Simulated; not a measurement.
# Cu2C3Rb2, a composed functional: a self-consistent calculation at fixed positions

Program: an electronic-structure code (development build), plane waves with its own PAW datasets. The cell is a crystal's, with a point defect. It was generated, and needn't be a real material.

## Input

Lengths are in Å, energies in eV and positions fractional. Keys for the starting density, mixing and convergence are left out.

```yaml
crystal:
  lattice:
    - [5.073019, -0.040631, 0.022719]
    - [-0.040631, 5.055689, -0.003727]
    - [0.038209, -0.006269, 8.48136]
  atoms:
    - { symbol: Cu, position: [0.487812, 0.528172, 0.00997] }
    - { symbol: Cu, position: [0.495527, 0.511956, 0.506268] }
    - { symbol: C, position: [0.111225, 0.484959, 0.497508] }
    - { symbol: C, position: [0.50617, 0.140684, 0.003762] }
    - { symbol: C, position: [0.852331, 0.480487, 0.496051] }
    - { symbol: Rb, position: [0.988043, 0.980762, 0.251873] }
    - { symbol: Rb, position: [0.018242, 0.985575, 0.756764] }
kpoints:
  mp_grid: { grid: [4, 4, 2], shift: [0.0, 0.0, 0.0] }
magnetization:
  spin_polarized: false
scf:
  occupations: { method: fermi_dirac }
  lower_state_search: "off"
hamiltonian:
  pseudopotentials: { kind: paw }
  xc: { exchange: r2scan, correlation: pbe }
basis:
  ecutwfc: 500
```

## Result

- Free energy: -20563.8099 eV per cell, -2937.6871 eV per atom (its zero depends on the PAW datasets)
- Energy extrapolated to zero smearing: -20563.7182 eV per cell
- Valence electrons: 68
- k-points at the start of the run: 20
- Spin: not polarised

Electrons near each atom are the smooth valence density's integral over a sphere (radii in Å: Cu 1.40, C 1.06, Rb 1.40). The spheres may overlap, only waves up to 11 Å⁻¹ are summed, and the values aren't ionic charges.

| Atom | Electrons |
|---|---|
| Cu 1 | 18.22 |
| Cu 2 | 18.84 |
| C 3 | 4.08 |
| C 4 | 3.20 |
| C 5 | 4.18 |
| Rb 6 | 7.46 |
| Rb 7 | 7.45 |

Long-wave Fourier components of the smooth valence density, as its integral over the cell times exp(-iG·r), in electrons:

| h k l | d, Å | Re | Im |
|---|---|---|---|
| 0 0 1 | 8.481 | -3.55 | -0.69 |
| 1 0 0 | 5.072 | -19.9 | -1.37 |
| 0 1 0 | 5.055 | -25.6 | 2.14 |
| 1 0 1 | 4.370 | -6.19 | -0.88 |
| 0 1 -1 | 4.345 | 8.59 | -0.64 |
| 0 1 1 | 4.340 | 9.05 | 0.28 |
| 1 0 -1 | 4.336 | -8.34 | -1.56 |
| 0 0 2 | 4.240 | 30.4 | -2.59 |
| 1 -1 0 | 3.610 | 35.1 | 2.10 |
| 1 1 0 | 3.552 | 35.7 | -0.03 |
| 1 -1 1 | 3.330 | 2.45 | 0.01 |
| 1 -1 -1 | 3.313 | 0.73 | 0.65 |
| 1 1 1 | 3.283 | 2.85 | 1.79 |
| 1 1 -1 | 3.270 | 0.90 | 2.11 |

This state isn't known to be the ground state.
